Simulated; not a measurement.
# SmBi, a composed functional: a self-consistent calculation at fixed positions

Program: an electronic-structure code (development build), plane waves with its own PAW datasets. The cell is strained, with displaced atoms. It was generated, and needn't be a real material.

## Input

Lengths are in Å, energies in eV and positions fractional. Keys for the starting density, mixing and convergence are left out.

```yaml
crystal:
  lattice:
    - [0.000388, 3.076369, 3.11437]
    - [3.115519, -0.043843, 3.158601]
    - [3.080135, 3.085216, -0.008459]
  atoms:
    - { symbol: Sm, position: [0.975881, 0.998038, 0.00763] }
    - { symbol: Bi, position: [0.466356, 0.511312, 0.496576] }
kpoints:
  mp_grid: { grid: [5, 5, 5], shift: [0.5, 0.0, 0.0] }
magnetization:
  spin_polarized: false
scf:
  occupations: { method: fermi_dirac }
  lower_state_search: "off"
hamiltonian:
  pseudopotentials: { kind: paw }
  xc: { exchange: { slater: 0.74, b88: 0.26 }, correlation: pbesol }
basis:
  ecutwfc: 420
```

## Result

- Free energy: -20185.7645 eV per cell, -10092.8823 eV per atom (its zero depends on the PAW datasets)
- Energy extrapolated to zero smearing: -20185.3554 eV per cell
- Valence electrons: 31
- k-points at the start of the run: 63
- Spin: not polarised

Electrons near each atom are the smooth valence density's integral over a sphere (radii in Å: Sm 1.40, Bi 1.40). The spheres may overlap, only waves up to 11 Å⁻¹ are summed, and the values aren't ionic charges.

| Atom | Electrons |
|---|---|
| Sm 1 | 13.72 |
| Bi 2 | 13.09 |

Long-wave Fourier components of the smooth valence density, as its integral over the cell times exp(-iG·r), in electrons:

| h k l | d, Å | Re | Im |
|---|---|---|---|
| 0 1 0 | 3.643 | 0.66 | 0.81 |
| 0 0 1 | 3.588 | 0.64 | -0.69 |
| 1 1 1 | 3.575 | 0.70 | -0.35 |
| 1 0 0 | 3.575 | 0.75 | -0.46 |
| 1 1 0 | 3.140 | 17.1 | 2.63 |
| 1 0 1 | 3.102 | 16.8 | 2.81 |
| 0 1 1 | 3.097 | 17.0 | -0.72 |
| 0 1 -1 | 2.226 | 11.2 | -0.12 |
| 1 2 1 | 2.218 | 11.1 | 1.24 |
| 1 -1 0 | 2.204 | 10.8 | 2.26 |
| 1 0 -1 | 2.193 | 10.8 | 2.14 |
| 2 1 1 | 2.189 | 10.4 | 3.41 |
| 1 1 2 | 2.180 | 10.8 | 1.31 |
| 1 2 0 | 1.906 | 0.73 | 0.56 |

This state isn't known to be the ground state.
